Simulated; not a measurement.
# Ag3Tb3Ge3, r2SCAN: a self-consistent calculation at fixed positions

Program: an electronic-structure code (development build), plane waves with its own PAW datasets. The cell is strained, with displaced atoms. It was generated, and needn't be a real material.

## Input

Lengths are in Å, energies in eV and positions fractional. Keys for the starting density, mixing and convergence are left out.

```yaml
crystal:
  lattice:
    - [7.146928, 0.010698, -0.011207]
    - [-3.564199, 6.188746, 0.025262]
    - [-0.006486, 0.013138, 4.135248]
  atoms:
    - { symbol: Ag, position: [0.01665, 0.041961, 0.966233] }
    - { symbol: Tb, position: [0.594076, 0.998556, 0.019812] }
    - { symbol: Tb, position: [0.43521, 0.399071, 0.016928] }
    - { symbol: Tb, position: [0.009045, 0.569885, 0.974803] }
    - { symbol: Ge, position: [0.267657, 0.00558, 0.485596] }
    - { symbol: Ge, position: [0.725912, 0.720925, 0.45295] }
    - { symbol: Ge, position: [0.014499, 0.2243, 0.496565] }
    - { symbol: Ag, position: [0.325298, 0.666828, 0.448874] }
    - { symbol: Ag, position: [0.6984, 0.313665, 0.496549] }
kpoints:
  mp_grid: { grid: [3, 3, 4], shift: [0.0, 0.0, 0.5] }
magnetization:
  spin_polarized: false
scf:
  occupations: { method: fermi_dirac, width: 0.0475 }
  lower_state_search: standard
hamiltonian:
  pseudopotentials: { kind: paw }
  xc: r2scan
basis:
  ecutwfc: 500
```

## Result

- Free energy: -65576.9551 eV per cell, -7286.3283 eV per atom (its zero depends on the PAW datasets)
- Energy extrapolated to zero smearing: -65576.8961 eV per cell
- Valence electrons: 156
- k-points at the start of the run: 18
- Spin: not polarised

Electrons near each atom are the smooth valence density's integral over a sphere (radii in Å: Ag 1.40, Tb 1.40, Ge 1.40). The spheres may overlap, only waves up to 11 Å⁻¹ are summed, and the values aren't ionic charges.

| Atom | Electrons |
|---|---|
| Ag 1 | 18.36 |
| Tb 2 | 16.90 |
| Tb 3 | 16.85 |
| Tb 4 | 16.82 |
| Ge 5 | 12.97 |
| Ge 6 | 12.92 |
| Ge 7 | 13.16 |
| Ag 8 | 18.35 |
| Ag 9 | 18.38 |

Long-wave Fourier components of the smooth valence density, as its integral over the cell times exp(-iG·r), in electrons:

| h k l | d, Å | Re | Im |
|---|---|---|---|
| 1 0 0 | 6.199 | 0.63 | -0.27 |
| 0 1 0 | 6.194 | 1.96 | -8.47 |
| 1 -1 0 | 6.183 | -3.22 | 4.40 |
| 0 0 1 | 4.135 | -5.90 | -7.58 |
| 1 1 0 | 3.580 | 14.7 | -5.47 |
| 2 -1 0 | 3.573 | 11.8 | -0.87 |
| 1 -2 0 | 3.571 | 17.0 | 10.5 |
| 0 1 1 | 3.449 | 11.1 | -1.01 |
| 1 -1 -1 | 3.447 | 5.75 | -0.10 |
| 1 0 1 | 3.441 | 5.66 | 9.84 |
| 1 0 -1 | 3.439 | 7.26 | -10.0 |
| 0 1 -1 | 3.429 | 0.39 | -5.77 |
| 1 -1 1 | 3.428 | 12.8 | 1.03 |
| 2 0 0 | 3.099 | 9.66 | -6.27 |

This state isn't known to be the ground state.
